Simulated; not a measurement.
# CdGa, r2SCAN: a self-consistent calculation at fixed positions

Program: an electronic-structure code (development build), plane waves with its own PAW datasets. The cell is a known structure type with other elements put in, at an estimated volume. It was generated, and needn't be a real material.

## Input

Lengths are in Å, energies in eV and positions fractional. Keys for the starting density, mixing and convergence are left out.

```yaml
crystal:
  lattice:
    - [3.499556, 0.0, 0.0]
    - [0.0, 3.499556, 0.0]
    - [0.0, 0.0, 3.499556]
  atoms:
    - { symbol: Cd, position: [0.0, 0.0, 0.0] }
    - { symbol: Ga, position: [0.5, 0.5, 0.5] }
kpoints:
  mp_grid: { grid: [5, 5, 5], shift: [0.5, 0.5, 0.5] }
magnetization:
  spin_polarized: false
scf:
  occupations: { method: fermi_dirac }
  lower_state_search: "off"
hamiltonian:
  pseudopotentials: { kind: paw }
  xc: r2scan
basis:
  ecutwfc: 500
```

## Result

- Free energy: -12058.1374 eV per cell, -6029.0687 eV per atom (its zero depends on the PAW datasets)
- Energy extrapolated to zero smearing: -12058.1136 eV per cell
- Valence electrons: 33
- k-points at the start of the run: 10
- Spin: not polarised

Electrons near each atom are the smooth valence density's integral over a sphere (radii in Å: Cd 1.40, Ga 1.40). The spheres may overlap, only waves up to 11 Å⁻¹ are summed, and the values aren't ionic charges.

| Atom | Electrons |
|---|---|
| Cd 1 | 18.63 |
| Ga 2 | 11.75 |

Long-wave Fourier components of the smooth valence density, as its integral over the cell times exp(-iG·r), in electrons:

| h k l | d, Å | Re | Im |
|---|---|---|---|
| 0 0 1 | 3.500 | 4.97 | 0.00 |
| 0 1 0 | 3.500 | 4.97 | 0.00 |
| 1 0 0 | 3.500 | 4.97 | 0.00 |
| 0 1 1 | 2.475 | 19.6 | 0.00 |
| 0 1 -1 | 2.475 | 19.6 | 0.00 |
| 1 0 1 | 2.475 | 19.6 | 0.00 |
| 1 0 -1 | 2.475 | 19.6 | 0.00 |
| 1 1 0 | 2.475 | 19.6 | 0.00 |
| 1 -1 0 | 2.475 | 19.6 | 0.00 |
| 1 1 1 | 2.021 | 2.38 | 0.00 |
| 1 1 -1 | 2.021 | 2.38 | 0.00 |
| 1 -1 1 | 2.021 | 2.38 | 0.00 |
| 1 -1 -1 | 2.021 | 2.38 | 0.00 |
| 0 0 2 | 1.750 | 13.9 | 0.00 |

This state isn't known to be the ground state.
